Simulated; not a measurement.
# Th2Se6Mn2, r2SCAN: a self-consistent calculation at fixed positions

Program: an electronic-structure code (development build), plane waves with its own PAW datasets. The cell is a crystal's, with a point defect. It was generated, and needn't be a real material.

## Input

Lengths are in Å, energies in eV and positions fractional. Keys for the starting density, mixing and convergence are left out.

```yaml
crystal:
  lattice:
    - [3.984582, 0.032196, 0.022369]
    - [1.941186, -6.546558, 0.027669]
    - [-0.051551, 0.023932, -9.545984]
  atoms:
    - { symbol: Th, position: [0.79133, 0.519934, 0.747853] }
    - { symbol: Th, position: [0.303402, 0.485851, 0.246733] }
    - { symbol: Se, position: [0.046455, 0.885309, 0.749195] }
    - { symbol: Se, position: [0.953589, 0.186677, 0.262991] }
    - { symbol: Mn, position: [0.013643, 0.98439, 0.991383] }
    - { symbol: Se, position: [0.981345, 0.004779, 0.522492] }
    - { symbol: Mn, position: [0.270265, 0.328201, 0.929305] }
    - { symbol: Se, position: [0.59499, 0.723862, 0.447832] }
    - { symbol: Se, position: [0.660848, 0.71722, 0.045757] }
    - { symbol: Se, position: [0.386461, 0.295484, 0.558619] }
kpoints:
  mp_grid: { grid: [5, 3, 2], shift: [0.5, 0.5, 0.5] }
magnetization:
  spin_polarized: false
scf:
  occupations: { method: fermi_dirac, width: 0.0369 }
  lower_state_search: "off"
hamiltonian:
  pseudopotentials: { kind: paw }
  xc: r2scan
basis:
  ecutwfc: 500
```

## Result

- Free energy: -67166.1762 eV per cell, -6716.6176 eV per atom (its zero depends on the PAW datasets)
- Energy extrapolated to zero smearing: -67166.1530 eV per cell
- Valence electrons: 150
- k-points at the start of the run: 15
- Spin: not polarised

Electrons near each atom are the smooth valence density's integral over a sphere (radii in Å: Th 1.40, Se 1.40, Mn 1.40). The spheres may overlap, only waves up to 11 Å⁻¹ are summed, and the values aren't ionic charges.

| Atom | Electrons |
|---|---|
| Th 1 | 8.56 |
| Th 2 | 8.49 |
| Se 3 | 15.23 |
| Se 4 | 15.15 |
| Mn 5 | 14.06 |
| Se 6 | 14.92 |
| Mn 7 | 14.21 |
| Se 8 | 15.01 |
| Se 9 | 15.05 |
| Se 10 | 15.03 |

Long-wave Fourier components of the smooth valence density, as its integral over the cell times exp(-iG·r), in electrons:

| h k l | d, Å | Re | Im |
|---|---|---|---|
| 0 0 1 | 9.545 | -3.12 | 5.41 |
| 0 1 0 | 6.562 | 10.7 | -0.11 |
| 0 1 -1 | 5.420 | 1.99 | -0.41 |
| 0 1 1 | 5.394 | -9.41 | 9.85 |
| 0 0 2 | 4.773 | 24.2 | 1.07 |
| 0 1 -2 | 3.869 | 9.93 | 11.3 |
| 0 1 2 | 3.850 | 11.7 | 5.40 |
| 1 0 0 | 3.829 | 19.5 | -1.71 |
| 1 1 0 | 3.796 | 13.3 | -4.84 |
| 1 0 -1 | 3.565 | -0.74 | -8.80 |
| 1 0 1 | 3.543 | 19.1 | 4.23 |
| 1 1 -1 | 3.542 | 9.27 | -2.60 |
| 1 1 1 | 3.512 | -25.8 | -1.17 |
| 0 2 0 | 3.281 | -13.0 | 11.5 |

This state isn't known to be the ground state.
